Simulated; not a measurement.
# Pd8P15As, a composed functional: a self-consistent calculation at fixed positions

Program: an electronic-structure code (development build), plane waves with its own PAW datasets. The cell is a crystal's, with a point defect. It was generated, and needn't be a real material.

## Input

Lengths are in Å, energies in eV and positions fractional. Keys for the starting density, mixing and convergence are left out.

```yaml
crystal:
  lattice:
    - [5.606525, -0.007584, -5.606105]
    - [-0.003286, 5.597142, 0.004298]
    - [5.601083, 0.001012, 5.600664]
  atoms:
    - { symbol: Pd, position: [0.990568, 0.000512, 0.988742], spin: 1.0 }
    - { symbol: Pd, position: [0.499874, 0.006479, 0.492242], spin: 1.0 }
    - { symbol: Pd, position: [0.995433, 0.015845, 0.508191], spin: 1.0 }
    - { symbol: Pd, position: [0.499256, 0.000606, 0.995216], spin: 1.0 }
    - { symbol: Pd, position: [0.244798, 0.514781, 0.251704], spin: 1.0 }
    - { symbol: Pd, position: [0.751767, 0.499852, 0.75691], spin: 1.0 }
    - { symbol: Pd, position: [0.248769, 0.502958, 0.74796], spin: 1.0 }
    - { symbol: Pd, position: [0.746545, 0.508205, 0.251087], spin: 1.0 }
    - { symbol: P, position: [0.998439, 0.379446, 0.383857] }
    - { symbol: P, position: [0.496558, 0.38273, 0.887293] }
    - { symbol: P, position: [0.108627, 0.625303, 0.997349] }
    - { symbol: P, position: [0.609723, 0.617478, 0.501584] }
    - { symbol: P, position: [0.140646, 0.130455, 0.737321] }
    - { symbol: P, position: [0.617621, 0.106186, 0.256431] }
    - { symbol: P, position: [0.248415, 0.884126, 0.366635] }
    - { symbol: P, position: [0.749471, 0.889546, 0.886603] }
    - { symbol: P, position: [0.008873, 0.61366, 0.616551] }
    - { symbol: P, position: [0.490583, 0.624857, 0.116512] }
    - { symbol: P, position: [0.380737, 0.367144, 0.507087] }
    - { symbol: P, position: [0.88071, 0.391988, 0.000403] }
    - { symbol: P, position: [0.365831, 0.886557, 0.745067] }
    - { symbol: P, position: [0.861956, 0.88942, 0.254903] }
    - { symbol: P, position: [0.247181, 0.12618, 0.12091] }
    - { symbol: As, position: [0.753676, 0.099467, 0.633726] }
kpoints:
  mp_grid: { grid: [3, 3, 3], shift: [0.0, 0.5, 0.0] }
magnetization:
  spin_polarized: true
scf:
  occupations: { method: fermi_dirac, width: 0.0779 }
hamiltonian:
  pseudopotentials: { kind: paw }
  xc: { exchange: r2scan, correlation: pbe }
basis:
  ecutwfc: 500
```

## Result

- Free energy: -72140.8840 eV per cell, -3005.8702 eV per atom (its zero depends on the PAW datasets)
- Energy extrapolated to zero smearing: -72140.8820 eV per cell
- Valence electrons: 234
- k-points at the start of the run: 14
- Spin: collinear, with every site's spin moment under 0.01 μB

Electrons near each atom are the smooth valence density's integral over a sphere (radii in Å: Pd 1.40, P 1.39, As 1.40). The spheres may overlap, only waves up to 11 Å⁻¹ are summed, and the values aren't ionic charges.

| Atom | Electrons |
|---|---|
| Pd 1 | 17.99 |
| Pd 2 | 18.19 |
| Pd 3 | 18.13 |
| Pd 4 | 18.07 |
| Pd 5 | 17.93 |
| Pd 6 | 17.86 |
| Pd 7 | 18.09 |
| Pd 8 | 17.86 |
| P 9 | 4.98 |
| P 10 | 4.94 |
| P 11 | 4.95 |
| P 12 | 4.86 |
| P 13 | 5.07 |
| P 14 | 5.03 |
| P 15 | 4.88 |
| P 16 | 5.16 |
| P 17 | 4.92 |
| P 18 | 4.94 |
| P 19 | 4.98 |
| P 20 | 5.00 |
| P 21 | 4.94 |
| P 22 | 4.84 |
| P 23 | 4.77 |
| As 24 | 14.64 |

Long-wave Fourier components of the smooth valence density, as the integral over the cell of the density times exp(-iG·r), in electrons:

| h k l | d, Å | Re | Im |
|---|---|---|---|
| 1 0 0 | 7.928 | 0.40 | 10.2 |
| 0 0 1 | 7.921 | -6.32 | 9.01 |
| 1 0 1 | 5.604 | -6.70 | -1.75 |
| 1 0 -1 | 5.603 | 6.24 | -7.08 |
| 0 1 0 | 5.597 | 8.27 | -5.38 |
| 1 -1 0 | 4.577 | -6.55 | 9.96 |
| 0 1 1 | 4.572 | 0.86 | 12.6 |
| 0 1 -1 | 4.571 | -11.8 | -0.65 |
| 1 1 0 | 4.568 | 4.56 | 8.05 |
| 2 0 0 | 3.964 | -8.62 | 1.82 |
| 1 -1 -1 | 3.963 | 8.96 | -4.94 |
| 1 -1 1 | 3.962 | -2.06 | -7.94 |
| 0 0 2 | 3.960 | 0.03 | -5.27 |
| 1 1 1 | 3.958 | -9.09 | 1.38 |

This state isn't known to be the ground state.
